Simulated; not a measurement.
# Cs2Cl6Re, PBE: a self-consistent calculation at fixed positions

Program: an electronic-structure code (development build), plane waves with its own PAW datasets. The cell is a crystal's, with a point defect. It was generated, and needn't be a real material.

## Input

Lengths are in Å, energies in eV and positions fractional. Keys for the starting density, mixing and convergence are left out.

```yaml
crystal:
  lattice:
    - [-0.062137, 5.027358, 5.006779]
    - [4.99927, 0.046765, 4.897877]
    - [4.934085, 4.853271, 0.11195]
  atoms:
    - { symbol: Cs, position: [0.256422, 0.218558, 0.272709] }
    - { symbol: Cs, position: [0.762512, 0.756279, 0.724679] }
    - { symbol: Cl, position: [0.764359, 0.25162, 0.237752] }
    - { symbol: Cl, position: [0.28434, 0.752191, 0.21195] }
    - { symbol: Cl, position: [0.25777, 0.743268, 0.754717] }
    - { symbol: Re, position: [0.732227, 0.251586, 0.804293] }
    - { symbol: Cl, position: [0.21043, 0.211775, 0.785629] }
    - { symbol: Cl, position: [0.836638, 0.734009, 0.240148] }
    - { symbol: Cl, position: [0.993541, 0.984305, 0.007264] }
kpoints:
  mp_grid: { grid: [3, 3, 3], shift: [0.0, 0.0, 0.0] }
magnetization:
  spin_polarized: false
scf:
  occupations: { method: fermi_dirac }
  lower_state_search: "off"
hamiltonian:
  pseudopotentials: { kind: paw }
  xc: pbe
basis:
  ecutwfc: 420
```

## Result

- Free energy: -28683.5960 eV per cell, -3187.0662 eV per atom (its zero depends on the PAW datasets)
- Energy extrapolated to zero smearing: -28683.4101 eV per cell
- Valence electrons: 75
- k-points at the start of the run: 14
- Spin: not polarised

Electrons near each atom are the smooth valence density's integral over a sphere (radii in Å: Cs 1.40, Cl 1.28, Re 1.40). The spheres may overlap, only waves up to 11 Å⁻¹ are summed, and the values aren't ionic charges.

| Atom | Electrons |
|---|---|
| Cs 1 | 6.71 |
| Cs 2 | 6.71 |
| Cl 3 | 6.14 |
| Cl 4 | 6.21 |
| Cl 5 | 6.16 |
| Re 6 | 13.18 |
| Cl 7 | 6.23 |
| Cl 8 | 6.34 |
| Cl 9 | 6.57 |

Long-wave Fourier components of the smooth valence density, as the integral over the cell of the density times exp(-iG·r), in electrons:

| h k l | d, Å | Re | Im |
|---|---|---|---|
| 1 0 0 | 5.833 | 7.90 | 5.98 |
| 1 1 1 | 5.738 | 12.5 | 6.33 |
| 0 1 0 | 5.661 | 7.47 | -5.61 |
| 0 0 1 | 5.563 | 11.3 | 5.49 |
| 0 1 1 | 4.997 | 9.85 | -2.98 |
| 1 0 1 | 4.912 | -1.97 | 0.39 |
| 1 1 0 | 4.893 | 11.9 | -0.41 |
| 1 -1 0 | 3.549 | -2.85 | -3.14 |
| 2 1 1 | 3.547 | 0.52 | 3.01 |
| 1 2 1 | 3.498 | 8.82 | -1.50 |
| 1 0 -1 | 3.493 | 8.32 | 3.27 |
| 1 1 2 | 3.459 | -0.81 | 3.66 |
| 0 1 -1 | 3.391 | -1.23 | -3.08 |
| 1 -1 -1 | 3.036 | 0.65 | 3.55 |

This state isn't known to be the ground state.
